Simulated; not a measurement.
# Ge2Hf2O8, revPBE: a self-consistent calculation at fixed positions

Program: an electronic-structure code (development build), plane waves with its own PAW datasets. The cell is strained, with displaced atoms. It was generated, and needn't be a real material.

## Input

Lengths are in Å, energies in eV and positions fractional. Keys for the starting density, mixing and convergence are left out.

```yaml
crystal:
  lattice:
    - [0.015752, 4.944453, -0.008328]
    - [5.000356, 0.015752, 0.000389]
    - [2.507634, 2.489093, -5.315152]
  atoms:
    - { symbol: Ge, position: [0.983208, 0.002468, 0.00635] }
    - { symbol: Ge, position: [0.731283, 0.259197, 0.496575] }
    - { symbol: Hf, position: [0.516941, 0.534087, 0.970469] }
    - { symbol: Hf, position: [0.284686, 0.786351, 0.492634] }
    - { symbol: O, position: [0.241725, 0.346339, 0.828317] }
    - { symbol: O, position: [0.115961, 0.167996, 0.311963] }
    - { symbol: O, position: [0.923324, 0.800353, 0.830699] }
    - { symbol: O, position: [0.592045, 0.477235, 0.350419] }
    - { symbol: O, position: [0.481185, 0.888098, 0.700848] }
    - { symbol: O, position: [0.626451, 0.086421, 0.168804] }
    - { symbol: O, position: [0.840832, 0.443101, 0.68059] }
    - { symbol: O, position: [0.16711, 0.74103, 0.164439] }
kpoints:
  mp_grid: { grid: [4, 4, 4], shift: [0.5, 0.0, 0.5] }
magnetization:
  spin_polarized: false
scf:
  occupations: { method: fermi_dirac }
  lower_state_search: "off"
hamiltonian:
  pseudopotentials: { kind: paw }
  xc: revpbe
basis:
  ecutwfc: 420
```

## Result

- Free energy: -44614.9912 eV per cell, -3717.9159 eV per atom (its zero depends on the PAW datasets)
- Energy extrapolated to zero smearing: -44614.9912 eV per cell
- Valence electrons: 128
- k-points at the start of the run: 32
- Spin: not polarised

Electrons near each atom are the smooth valence density's integral over a sphere (radii in Å: Ge 1.40, Hf 1.40, O 0.95). The spheres may overlap, only waves up to 11 Å⁻¹ are summed, and the values aren't ionic charges.

| Atom | Electrons |
|---|---|
| Ge 1 | 14.31 |
| Ge 2 | 14.95 |
| Hf 3 | 24.15 |
| Hf 4 | 23.98 |
| O 5 | 5.77 |
| O 6 | 5.70 |
| O 7 | 5.80 |
| O 8 | 6.05 |
| O 9 | 5.85 |
| O 10 | 5.82 |
| O 11 | 5.72 |
| O 12 | 5.77 |

Long-wave Fourier components of the smooth valence density, as the integral over the cell of the density times exp(-iG·r), in electrons:

| h k l | d, Å | Re | Im |
|---|---|---|---|
| 0 0 1 | 5.311 | 1.13 | 3.18 |
| 0 1 0 | 4.524 | -5.93 | 12.9 |
| 0 1 1 | 4.524 | -13.6 | -9.49 |
| 1 0 1 | 4.488 | -3.63 | 7.45 |
| 1 0 0 | 4.477 | -14.4 | -6.38 |
| 1 1 1 | 3.527 | 1.35 | 4.25 |
| 1 -1 0 | 3.505 | -1.44 | -2.10 |
| 1 1 2 | 2.941 | 55.3 | -2.43 |
| 1 1 0 | 2.935 | 47.5 | -11.7 |
| 1 -1 1 | 2.929 | 48.3 | 9.13 |
| 1 -1 -1 | 2.922 | 51.9 | 2.10 |
| 0 1 -1 | 2.890 | -2.38 | 6.06 |
| 0 1 2 | 2.889 | -1.60 | -0.99 |
| 1 0 2 | 2.883 | -7.89 | -7.19 |

This state isn't known to be the ground state.
